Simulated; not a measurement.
# Si18C17B, PBE: a self-consistent calculation at fixed positions

Program: an electronic-structure code (development build), plane waves with its own PAW datasets. The cell is a crystal's, with a point defect. It was generated, and needn't be a real material.

## Input

Lengths are in Å, energies in eV and positions fractional. Keys for the starting density, mixing and convergence are left out.

```yaml
crystal:
  lattice:
    - [9.34552554, 0.0, 0.0]
    - [-4.67276277, 8.09346253, 0.0]
    - [0.0, 0.0, 5.03100792]
  atoms:
    - { symbol: Si, position: [0.111111111, 0.888888889, 0.0] }
    - { symbol: Si, position: [0.111111111, 0.222222222, 0.0] }
    - { symbol: Si, position: [0.111111111, 0.555555556, 0.0] }
    - { symbol: Si, position: [0.444444444, 0.888888889, 0.0] }
    - { symbol: Si, position: [0.444444444, 0.222222222, 0.0] }
    - { symbol: Si, position: [0.444444444, 0.555555556, 0.0] }
    - { symbol: Si, position: [0.777777778, 0.888888889, 0.0] }
    - { symbol: Si, position: [0.777777778, 0.222222222, 0.0] }
    - { symbol: Si, position: [0.777777778, 0.555555556, 0.0] }
    - { symbol: Si, position: [0.222222222, 0.777777778, 0.5] }
    - { symbol: Si, position: [0.222222222, 0.111111111, 0.5] }
    - { symbol: Si, position: [0.222222222, 0.444444444, 0.5] }
    - { symbol: Si, position: [0.555555556, 0.777777778, 0.5] }
    - { symbol: Si, position: [0.555555556, 0.111111111, 0.5] }
    - { symbol: Si, position: [0.555555556, 0.444444444, 0.5] }
    - { symbol: Si, position: [0.888888889, 0.777777778, 0.5] }
    - { symbol: Si, position: [0.888888889, 0.111111111, 0.5] }
    - { symbol: Si, position: [0.888888889, 0.444444444, 0.5] }
    - { symbol: C, position: [0.111111111, 0.888888889, 0.379] }
    - { symbol: C, position: [0.111111111, 0.222222222, 0.379] }
    - { symbol: C, position: [0.111111111, 0.555555556, 0.379] }
    - { symbol: C, position: [0.444444444, 0.888888889, 0.379] }
    - { symbol: C, position: [0.444444444, 0.222222222, 0.379] }
    - { symbol: C, position: [0.444444444, 0.555555556, 0.379] }
    - { symbol: C, position: [0.777777778, 0.888888889, 0.379] }
    - { symbol: C, position: [0.777777778, 0.222222222, 0.379] }
    - { symbol: C, position: [0.777777778, 0.555555556, 0.379] }
    - { symbol: C, position: [0.222222222, 0.777777778, 0.879] }
    - { symbol: C, position: [0.222222222, 0.111111111, 0.879] }
    - { symbol: C, position: [0.222222222, 0.444444444, 0.879] }
    - { symbol: C, position: [0.555555556, 0.777777778, 0.879] }
    - { symbol: C, position: [0.555555556, 0.111111111, 0.879] }
    - { symbol: C, position: [0.555555556, 0.444444444, 0.879] }
    - { symbol: C, position: [0.888888889, 0.777777778, 0.879] }
    - { symbol: C, position: [0.888888889, 0.111111111, 0.879] }
    - { symbol: B, position: [0.888888889, 0.444444444, 0.879], spin: 1.0 }
kpoints:
  mp_grid: { grid: [3, 3, 4], shift: [0.0, 0.0, 0.5] }
magnetization:
  spin_polarized: true
scf:
  occupations: { method: gaussian, width: 0.0651 }
hamiltonian:
  pseudopotentials: { kind: paw }
  xc: pbe
basis:
  ecutwfc: 420
```

## Result

- Free energy: -15871.3881 eV per cell, -440.8719 eV per atom (its zero depends on the PAW datasets)
- Energy extrapolated to zero smearing: -15871.3796 eV per cell
- Valence electrons: 143
- k-points at the start of the run: 8
- Spin: collinear, with every site's spin moment under 0.01 μB

Electrons near each atom are the smooth valence density's integral over a sphere (radii in Å: Si 1.40, C 1.06, B 1.15). The spheres may overlap, only waves up to 11 Å⁻¹ are summed, and the values aren't ionic charges.

| Atom | Electrons |
|---|---|
| Si 1 | 4.43 |
| Si 2 | 4.43 |
| Si 3 | 4.42 |
| Si 4 | 4.43 |
| Si 5 | 4.43 |
| Si 6 | 4.43 |
| Si 7 | 4.43 |
| Si 8 | 4.42 |
| Si 9 | 4.42 |
| Si 10 | 4.43 |
| Si 11 | 4.43 |
| Si 12 | 4.43 |
| Si 13 | 4.43 |
| Si 14 | 4.43 |
| Si 15 | 4.43 |
| Si 16 | 4.43 |
| Si 17 | 4.43 |
| Si 18 | 4.42 |
| C 19 | 4.22 |
| C 20 | 4.22 |
| C 21 | 4.21 |
| C 22 | 4.21 |
| C 23 | 4.22 |
| C 24 | 4.21 |
| C 25 | 4.21 |
| C 26 | 4.21 |
| C 27 | 4.21 |
| C 28 | 4.21 |
| C 29 | 4.22 |
| C 30 | 4.21 |
| C 31 | 4.22 |
| C 32 | 4.21 |
| C 33 | 4.21 |
| C 34 | 4.21 |
| C 35 | 4.21 |
| B 36 | 3.62 |

Long-wave Fourier components of the smooth valence density, as its integral over the cell times exp(-iG·r), in electrons:

| h k l | d, Å | Re | Im |
|---|---|---|---|
| 0 1 0 | 8.094 | 0.86 | 0.31 |
| 1 0 0 | 8.094 | -0.70 | -0.58 |
| 1 -1 0 | 8.094 | 0.86 | 0.31 |
| 0 0 1 | 5.031 | -0.63 | -0.61 |
| 1 1 0 | 4.673 | 0.44 | 0.77 |
| 1 -2 0 | 4.673 | -0.88 | 0.00 |
| 2 -1 0 | 4.673 | 0.44 | 0.77 |
| 0 1 1 | 4.273 | 0.39 | 0.80 |
| 0 1 -1 | 4.273 | 0.81 | -0.35 |
| 1 0 1 | 4.273 | -0.10 | -0.88 |
| 1 0 -1 | 4.273 | -0.89 | 0.06 |
| 1 -1 1 | 4.273 | 0.39 | 0.80 |
| 1 -1 -1 | 4.273 | 0.81 | -0.35 |
| 0 2 0 | 4.047 | -0.65 | -0.59 |

This state isn't known to be the ground state.
